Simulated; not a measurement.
# COH4, PBE: a self-consistent calculation at fixed positions

Program: an electronic-structure code (development build), plane waves with its own PAW datasets. The system is an isolated atom, molecule or cluster in a periodic box.

## Input

Lengths are in Å, energies in eV and positions fractional. Keys for the starting density, mixing and convergence are left out.

```yaml
crystal:
  lattice:
    - [11.382708, 0.0, 0.0]
    - [0.0, 11.38718, 0.0]
    - [0.0, 0.0, 12.207896]
  atoms:
    - { symbol: C, position: [0.484231689, 0.48596796, 0.449408144] }
    - { symbol: O, position: [0.441442732, 0.467617845, 0.568796116] }
    - { symbol: H, position: [0.463985426, 0.572508155, 0.427758105] }
    - { symbol: H, position: [0.427659813, 0.427491845, 0.398752313] }
    - { symbol: H, position: [0.572340187, 0.462730686, 0.448783019] }
    - { symbol: H, position: [0.506771544, 0.492843087, 0.601247687] }
kpoints:
  mp_grid: { grid: [1, 1, 1], shift: [0.0, 0.0, 0.0] }
magnetization:
  spin_polarized: false
scf:
  occupations: { method: gaussian, width: 0.1018 }
  lower_state_search: "off"
hamiltonian:
  pseudopotentials: { kind: paw }
  xc: pbe
basis:
  ecutwfc: 420
```

## Result

- Free energy: -881.3450 eV per cell, -146.8908 eV per atom (its zero depends on the PAW datasets)
- Energy extrapolated to zero smearing: -881.3450 eV per cell
- Valence electrons: 14
- k-points at the start of the run: 1
- Spin: not polarised

Electrons near each atom are the smooth valence density's integral over a sphere (radii in Å: C 1.06, O 0.95, H 0.66). The spheres may overlap, only waves up to 11 Å⁻¹ are summed, and the values aren't ionic charges.

| Atom | Electrons |
|---|---|
| C 1 | 4.58 |
| O 2 | 5.91 |
| H 3 | 0.94 |
| H 4 | 0.85 |
| H 5 | 0.95 |
| H 6 | 1.30 |

Long-wave Fourier components of the smooth valence density, as its integral over the cell times exp(-iG·r), in electrons:

| h k l | d, Å | Re | Im |
|---|---|---|---|
| 0 0 1 | 12.208 | -12.4 | 0.62 |
| 0 1 0 | 11.387 | -13.2 | -1.85 |
| 1 0 0 | 11.383 | -12.9 | -2.83 |
| 0 1 1 | 8.327 | 12.0 | 0.96 |
| 0 1 -1 | 8.327 | 11.4 | 2.28 |
| 1 0 1 | 8.325 | 12.1 | 1.92 |
| 1 0 -1 | 8.325 | 10.8 | 2.99 |
| 1 1 0 | 8.050 | 11.7 | 4.33 |
| 1 -1 0 | 8.050 | 12.7 | 0.98 |
| 1 1 1 | 6.721 | -11.3 | -3.34 |
| 1 1 -1 | 6.721 | -9.49 | -4.20 |
| 1 -1 1 | 6.721 | -11.5 | -0.14 |
| 1 -1 -1 | 6.721 | -10.9 | -1.56 |
| 0 0 2 | 6.104 | 8.24 | -1.05 |

This state isn't known to be the ground state.
